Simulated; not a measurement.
# C2CuRb, PBE: a self-consistent calculation at fixed positions

Program: an electronic-structure code (development build), plane waves with its own PAW datasets. The cell matches entry 1536174 of the Crystallography Open Database, at 1.011 times its volume per atom.

## Input

Lengths are in Å, energies in eV and positions fractional. Keys for the starting density, mixing and convergence are left out.

```yaml
crystal:
  lattice:
    - [4.477832, 0.0, 0.0]
    - [0.0, 4.477832, 0.0]
    - [0.0, 0.0, 4.936335]
  atoms:
    - { symbol: C, position: [0.0, 0.0, 0.378] }
    - { symbol: C, position: [0.0, 0.0, 0.622] }
    - { symbol: Cu, position: [0.0, 0.0, 0.0] }
    - { symbol: Rb, position: [0.5, 0.5, 0.5] }
kpoints:
  mp_grid: { grid: [4, 4, 4], shift: [0.0, 0.0, 0.5] }
magnetization:
  spin_polarized: false
scf:
  occupations: { method: fermi_dirac }
  lower_state_search: "off"
hamiltonian:
  pseudopotentials: { kind: paw }
  xc: pbe
basis:
  ecutwfc: 420
```

## Result

- Free energy: -10393.1961 eV per cell, -2598.2990 eV per atom (its zero depends on the PAW datasets)
- Energy extrapolated to zero smearing: -10393.1961 eV per cell
- Valence electrons: 36
- k-points at the start of the run: 12
- Spin: not polarised

Electrons near each atom are the smooth valence density's integral over a sphere (radii in Å: C 1.06, Cu 1.40, Rb 1.40). The spheres may overlap, only waves up to 11 Å⁻¹ are summed, and the values aren't ionic charges.

| Atom | Electrons |
|---|---|
| C 1 | 4.42 |
| C 2 | 4.42 |
| Cu 3 | 18.91 |
| Rb 4 | 7.41 |

Long-wave Fourier components of the smooth valence density, as its integral over the cell times exp(-iG·r), in electrons:

| h k l | d, Å | Re | Im |
|---|---|---|---|
| 0 0 1 | 4.936 | 5.64 | 0.00 |
| 0 1 0 | 4.478 | 17.1 | 0.00 |
| 1 0 0 | 4.478 | 17.1 | 0.00 |
| 0 1 1 | 3.317 | 16.1 | 0.00 |
| 0 1 -1 | 3.317 | 16.1 | 0.00 |
| 1 0 1 | 3.317 | 16.1 | 0.00 |
| 1 0 -1 | 3.317 | 16.1 | 0.00 |
| 1 1 0 | 3.166 | 24.3 | 0.00 |
| 1 -1 0 | 3.166 | 24.3 | 0.00 |
| 1 1 1 | 2.665 | 7.25 | 0.00 |
| 1 1 -1 | 2.665 | 7.25 | 0.00 |
| 1 -1 1 | 2.665 | 7.25 | 0.00 |
| 1 -1 -1 | 2.665 | 7.25 | 0.00 |
| 0 0 2 | 2.468 | 16.4 | 0.00 |

This state isn't known to be the ground state.
